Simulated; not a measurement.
# Ga3RbSe2, a composed functional: a self-consistent calculation at fixed positions

Program: an electronic-structure code (development build), plane waves with its own PAW datasets. The cell is a known structure type with other elements put in, then strained and with its atoms displaced. It was generated, and needn't be a real material.

## Input

Lengths are in Å, energies in eV and positions fractional. Keys for the starting density, mixing and convergence are left out.

```yaml
crystal:
  lattice:
    - [6.080204, 0.003272, 0.165067]
    - [-3.037269, 5.158199, -0.015788]
    - [0.141085, 0.065874, 5.082452]
  atoms:
    - { symbol: Ga, position: [0.525161, 0.015862, 0.983437] }
    - { symbol: Ga, position: [0.004051, 0.461393, 0.003335] }
    - { symbol: Ga, position: [0.504231, 0.483506, 0.964026] }
    - { symbol: Rb, position: [0.025367, 0.012824, 0.439528] }
    - { symbol: Se, position: [0.661068, 0.344069, 0.351489] }
    - { symbol: Se, position: [0.29908, 0.653153, 0.67173] }
kpoints:
  mp_grid: { grid: [4, 4, 4], shift: [0.5, 0.0, 0.5] }
magnetization:
  spin_polarized: false
scf:
  occupations: { method: fermi_dirac, width: 0.0293 }
  lower_state_search: "off"
hamiltonian:
  pseudopotentials: { kind: paw }
  xc: { exchange: { rpw86: 0.53, rpbe: 0.47 }, correlation: pbe }
basis:
  ecutwfc: 420
```

## Result

- Free energy: -25673.5219 eV per cell, -4278.9203 eV per atom (its zero depends on the PAW datasets)
- Energy extrapolated to zero smearing: -25673.5166 eV per cell
- Valence electrons: 80
- k-points at the start of the run: 32
- Spin: not polarised

Electrons near each atom are the smooth valence density's integral over a sphere (radii in Å: Ga 1.40, Rb 1.40, Se 1.40). The spheres may overlap, only waves up to 11 Å⁻¹ are summed, and the values aren't ionic charges.

| Atom | Electrons |
|---|---|
| Ga 1 | 11.91 |
| Ga 2 | 12.08 |
| Ga 3 | 11.88 |
| Rb 4 | 7.46 |
| Se 5 | 15.07 |
| Se 6 | 15.18 |

Long-wave Fourier components of the smooth valence density, as its integral over the cell times exp(-iG·r), in electrons:

| h k l | d, Å | Re | Im |
|---|---|---|---|
| 1 0 0 | 5.234 | -16.2 | -0.67 |
| 1 -1 0 | 5.234 | -18.4 | 0.04 |
| 0 1 0 | 5.159 | -19.9 | -5.74 |
| 0 0 1 | 5.075 | 12.3 | 2.08 |
| 1 0 1 | 3.759 | 9.32 | -1.76 |
| 1 -1 1 | 3.707 | -25.5 | 1.40 |
| 0 1 1 | 3.666 | -23.6 | -6.32 |
| 1 -1 -1 | 3.583 | 9.14 | 7.50 |
| 0 1 -1 | 3.572 | 9.89 | 0.72 |
| 1 0 -1 | 3.538 | -26.2 | 4.98 |
| 2 -1 0 | 3.037 | 16.5 | 6.41 |
| 1 1 0 | 2.993 | 16.8 | 2.97 |
| 1 -2 0 | 2.993 | 15.7 | -0.34 |
| 2 -1 1 | 2.671 | -23.8 | -1.49 |

This state isn't known to be the ground state.
